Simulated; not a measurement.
# CrO2, r2SCAN +U: a self-consistent calculation at fixed positions

Program: an electronic-structure code (development build), plane waves with its own PAW datasets. The cell is a known structure type with other elements put in, then strained and with its atoms displaced. It was generated, and needn't be a real material.

## Input

Lengths are in Å, energies in eV and positions fractional. Keys for the starting density, mixing and convergence are left out.

```yaml
crystal:
  lattice:
    - [-0.067433, 2.345766, 2.508833]
    - [2.338127, -0.035209, 2.47661]
    - [2.401179, 2.376594, -0.098261]
  atoms:
    - { symbol: Cr, position: [0.996772, 0.978566, 0.018842] }
    - { symbol: O, position: [0.253187, 0.249551, 0.248849] }
    - { symbol: O, position: [0.740863, 0.74795, 0.747162] }
kpoints:
  mp_grid: { grid: [6, 6, 6], shift: [0.0, 0.0, 0.0] }
magnetization:
  spin_polarized: true
scf:
  occupations: { method: fermi_dirac }
hamiltonian:
  pseudopotentials: { kind: paw }
  xc: r2scan
  hubbard:
    projectors: all-electron-ortho-atomic
    sites:
      - { species: Cr, l: d, u_eff: 4.42 }
      - { species: O, l: p, u_eff: 0.0 }
    v: [{ species: [Cr, O], l: [d, p], v: 0.3, r_cut: 2.444 }]
basis:
  ecutwfc: 500
```

## Result

- Free energy: -4517.2352 eV per cell, -1505.7451 eV per atom (its zero depends on the PAW datasets)
- Energy extrapolated to zero smearing: -4517.2295 eV per cell
- Valence electrons: 26
- k-points at the start of the run: 112
- Spin: collinear
- Total spin moment of the cell: about 2.0 μB

Electrons near each atom are the smooth valence density's integral over a sphere (radii in Å: Cr 1.40, O 0.95). The spheres may overlap, only waves up to 11 Å⁻¹ are summed, and the values aren't ionic charges. The spin moments are the program's own, from other spheres that don't overlap.

| Atom | Electrons | Spin moment, μB |
|---|---|---|
| Cr 1 | 13.47 | 2.53 |
| O 2 | 5.65 | -0.49 |
| O 3 | 5.65 | -0.50 |

Long-wave Fourier components of the smooth valence density, as its integral over the cell times exp(-iG·r), in electrons:

| h k l | d, Å | Re | Im |
|---|---|---|---|
| 0 0 1 | 2.886 | 8.86 | -1.05 |
| 1 0 0 | 2.840 | 8.54 | 0.17 |
| 0 1 0 | 2.793 | 8.65 | 1.17 |
| 1 1 1 | 2.740 | 9.06 | 0.33 |
| 1 1 0 | 2.538 | 0.21 | 1.07 |
| 0 1 1 | 2.401 | 0.34 | -0.02 |
| 1 0 1 | 2.378 | 0.31 | -1.00 |
| 1 0 -1 | 1.792 | 10.8 | 0.84 |
| 0 1 -1 | 1.759 | 10.4 | 1.40 |
| 2 1 1 | 1.713 | 10.1 | 0.58 |
| 1 2 1 | 1.700 | 9.93 | 1.14 |
| 1 -1 0 | 1.692 | 9.94 | -0.56 |
| 1 1 2 | 1.687 | 9.90 | -0.21 |
| 1 1 -1 | 1.548 | 4.38 | 1.28 |

This state isn't known to be the ground state.
